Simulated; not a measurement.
# YNi, r2SCAN +U: a self-consistent calculation at fixed positions

Program: an electronic-structure code (development build), plane waves with its own PAW datasets. The cell is a crystal's, with a point defect. It was generated, and needn't be a real material.

## Input

Lengths are in Å, energies in eV and positions fractional. Keys for the starting density, mixing and convergence are left out.

```yaml
crystal:
  lattice:
    - [-0.049615, 3.196878, 3.373041]
    - [3.050031, 0.011791, 3.311635]
    - [3.216504, 3.301944, -0.154682]
  atoms:
    - { symbol: "Y", position: [0.437363, 0.540855, 0.618329] }
    - { symbol: Ni, position: [0.236483, 0.275532, 0.277644] }
kpoints:
  mp_grid: { grid: [5, 5, 5], shift: [0.0, 0.5, 0.5] }
magnetization:
  spin_polarized: false
scf:
  occupations: { method: gaussian, width: 0.2569 }
  lower_state_search: "off"
hamiltonian:
  pseudopotentials: { kind: paw }
  xc: r2scan
  hubbard:
    projectors: all-electron-ortho-atomic
    sites: [{ species: Ni, l: d, u_eff: 5.21 }]
basis:
  ecutwfc: 500
```

## Result

- Free energy: -9701.2820 eV per cell, -4850.6410 eV per atom (its zero depends on the PAW datasets)
- Energy extrapolated to zero smearing: -9701.2400 eV per cell
- Valence electrons: 29
- k-points at the start of the run: 63
- Spin: not polarised

Electrons near each atom are the smooth valence density's integral over a sphere (radii in Å: Y 1.40, Ni 1.38). The spheres may overlap, only waves up to 11 Å⁻¹ are summed, and the values aren't ionic charges.

| Atom | Electrons |
|---|---|
| Y 1 | 8.67 |
| Ni 2 | 17.50 |

Eigenvalues of the Hubbard occupation matrices (for one spin):

- Ni 2 3d: 0.90 0.91 0.92 0.94 0.94

Long-wave Fourier components of the smooth valence density, as its integral over the cell times exp(-iG·r), in electrons:

| h k l | d, Å | Re | Im |
|---|---|---|---|
| 0 0 1 | 3.937 | -7.52 | -10.7 |
| 1 0 0 | 3.771 | -4.62 | -17.5 |
| 1 1 1 | 3.703 | -1.44 | 18.1 |
| 0 1 0 | 3.676 | -8.42 | -13.2 |
| 1 1 0 | 3.413 | -8.69 | 1.90 |
| 1 0 1 | 3.241 | -8.89 | -0.64 |
| 0 1 1 | 3.152 | -10.3 | -0.01 |
| 1 0 -1 | 2.394 | 13.3 | 6.67 |
| 0 1 -1 | 2.382 | 15.4 | 1.99 |
| 2 1 1 | 2.320 | 15.4 | -2.75 |
| 1 1 2 | 2.300 | 11.5 | -8.46 |
| 1 2 1 | 2.244 | 13.0 | -7.34 |
| 1 -1 0 | 2.221 | 14.0 | 4.93 |
| 1 1 -1 | 2.095 | -0.93 | -13.3 |

This state isn't known to be the ground state.
